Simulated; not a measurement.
# Ti2Pd2, HSE06: a self-consistent calculation at fixed positions

Program: an electronic-structure code (development build), plane waves with its own PAW datasets. The cell is strained, with displaced atoms. It was generated, and needn't be a real material.

## Input

Lengths are in Å, energies in eV and positions fractional. Keys for the starting density, mixing and convergence are left out.

```yaml
crystal:
  lattice:
    - [6.537019, 0.024002, -0.098687]
    - [0.012001, 3.094198, -0.04778]
    - [-0.049344, -0.04778, 3.196903]
  atoms:
    - { symbol: Ti, position: [0.250114, 0.546258, 0.503053], spin: 1.0 }
    - { symbol: Ti, position: [0.71571, 0.538939, 0.48965], spin: 1.0 }
    - { symbol: Pd, position: [0.004031, 0.959737, 0.966965], spin: 1.0 }
    - { symbol: Pd, position: [0.508371, 0.998031, 0.036575], spin: 1.0 }
kpoints:
  mp_grid: { grid: [3, 6, 6], shift: [0, 0, 0] }
magnetization:
  spin_polarized: true
scf:
  occupations: { method: fermi_dirac, width: 0.0781 }
hamiltonian:
  pseudopotentials: { kind: paw }
  xc: hse06
basis:
  ecutwfc: 420
```

## Result

- Free energy: -18950.3643 eV per cell, -4737.5911 eV per atom (its zero depends on the PAW datasets)
- Energy extrapolated to zero smearing: -18950.3440 eV per cell
- Valence electrons: 60
- k-points at the start of the run: 56
- Spin: collinear
- Total spin moment of the cell: about 2.3 μB

Electrons near each atom are the smooth valence density's integral over a sphere (radii in Å: Ti 1.40, Pd 1.40). The spheres may overlap, only waves up to 11 Å⁻¹ are summed, and the values aren't ionic charges. The spin moments are the program's own, from other spheres that don't overlap.

| Atom | Electrons | Spin moment, μB |
|---|---|---|
| Ti 1 | 10.79 | 0.77 |
| Ti 2 | 10.89 | 0.74 |
| Pd 3 | 17.43 | 0.06 |
| Pd 4 | 17.63 | 0.11 |

Long-wave Fourier components of the smooth valence density, as its integral over the cell times exp(-iG·r), in electrons:

| h k l | d, Å | Re | Im |
|---|---|---|---|
| 1 0 0 | 6.535 | -2.23 | 0.20 |
| 2 0 0 | 3.267 | 10.1 | -5.21 |
| 0 0 1 | 3.195 | 8.79 | -0.62 |
| 0 1 0 | 3.093 | 9.35 | 7.10 |
| 1 0 -1 | 2.905 | 0.82 | -4.56 |
| 1 0 1 | 2.836 | 2.33 | 5.45 |
| 1 1 0 | 2.803 | 1.49 | 2.62 |
| 1 -1 0 | 2.788 | 0.70 | -1.93 |
| 2 0 -1 | 2.320 | 28.6 | 0.95 |
| 0 1 -1 | 2.256 | 27.6 | -0.66 |
| 2 1 0 | 2.254 | 27.7 | 0.39 |
| 2 0 1 | 2.250 | 27.1 | 0.99 |
| 2 -1 0 | 2.239 | 26.2 | 1.36 |
| 0 1 1 | 2.189 | 25.9 | -0.65 |

This state isn't known to be the ground state.
